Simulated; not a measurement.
# SrSe6Rb2, PBE: a self-consistent calculation at fixed positions

Program: an electronic-structure code (development build), plane waves with its own PAW datasets. The cell is a known structure type with other elements put in, at an estimated volume. It was generated, and needn't be a real material.

## Input

Lengths are in Å, energies in eV and positions fractional. Keys for the starting density, mixing and convergence are left out.

```yaml
crystal:
  lattice:
    - [7.208391, 0.0, 0.0]
    - [-3.604196, 6.24265, 0.0]
    - [0.0, 0.0, 5.658364]
  atoms:
    - { symbol: Sr, position: [0.0, 0.0, 0.0] }
    - { symbol: Se, position: [0.167, 0.833, 0.206] }
    - { symbol: Se, position: [0.167, 0.334, 0.206] }
    - { symbol: Se, position: [0.666, 0.833, 0.206] }
    - { symbol: Se, position: [0.833, 0.167, 0.794] }
    - { symbol: Se, position: [0.334, 0.167, 0.794] }
    - { symbol: Se, position: [0.833, 0.666, 0.794] }
    - { symbol: Rb, position: [0.3333, 0.6667, 0.691] }
    - { symbol: Rb, position: [0.6667, 0.3333, 0.309] }
kpoints:
  mp_grid: { grid: [3, 3, 3], shift: [0.0, 0.0, 0.5] }
magnetization:
  spin_polarized: false
scf:
  occupations: { method: fermi_dirac }
  lower_state_search: "off"
hamiltonian:
  pseudopotentials: { kind: paw }
  xc: pbe
basis:
  ecutwfc: 420
```

## Result

- Free energy: -42888.9383 eV per cell, -4765.4376 eV per atom (its zero depends on the PAW datasets)
- Energy extrapolated to zero smearing: -42888.7808 eV per cell
- Valence electrons: 124
- k-points at the start of the run: 10
- Spin: not polarised

Electrons near each atom are the smooth valence density's integral over a sphere (radii in Å: Sr 1.40, Se 1.40, Rb 1.40). The spheres may overlap, only waves up to 11 Å⁻¹ are summed, and the values aren't ionic charges.

| Atom | Electrons |
|---|---|
| Sr 1 | 9.28 |
| Se 2 | 14.89 |
| Se 3 | 14.89 |
| Se 4 | 14.89 |
| Se 5 | 14.89 |
| Se 6 | 14.89 |
| Se 7 | 14.89 |
| Rb 8 | 7.47 |
| Rb 9 | 7.47 |

Long-wave Fourier components of the smooth valence density, as its integral over the cell times exp(-iG·r), in electrons:

| h k l | d, Å | Re | Im |
|---|---|---|---|
| 1 -1 0 | 6.243 | 15.2 | 0.00 |
| 0 1 0 | 6.243 | 15.2 | 0.00 |
| 1 0 0 | 6.243 | 15.2 | 0.00 |
| 0 0 1 | 5.658 | 26.0 | 0.00 |
| 1 -1 1 | 4.192 | 24.3 | 0.00 |
| 1 -1 -1 | 4.192 | -0.25 | 0.00 |
| 0 1 1 | 4.192 | 24.3 | 0.00 |
| 0 1 -1 | 4.192 | -0.25 | 0.00 |
| 1 0 1 | 4.192 | -0.25 | 0.00 |
| 1 0 -1 | 4.192 | 24.3 | 0.00 |
| 1 -2 0 | 3.604 | -8.15 | 0.00 |
| 2 -1 0 | 3.604 | -8.15 | 0.00 |
| 1 1 0 | 3.604 | -8.15 | 0.00 |
| 2 -2 0 | 3.121 | -32.8 | 0.00 |

This state isn't known to be the ground state.
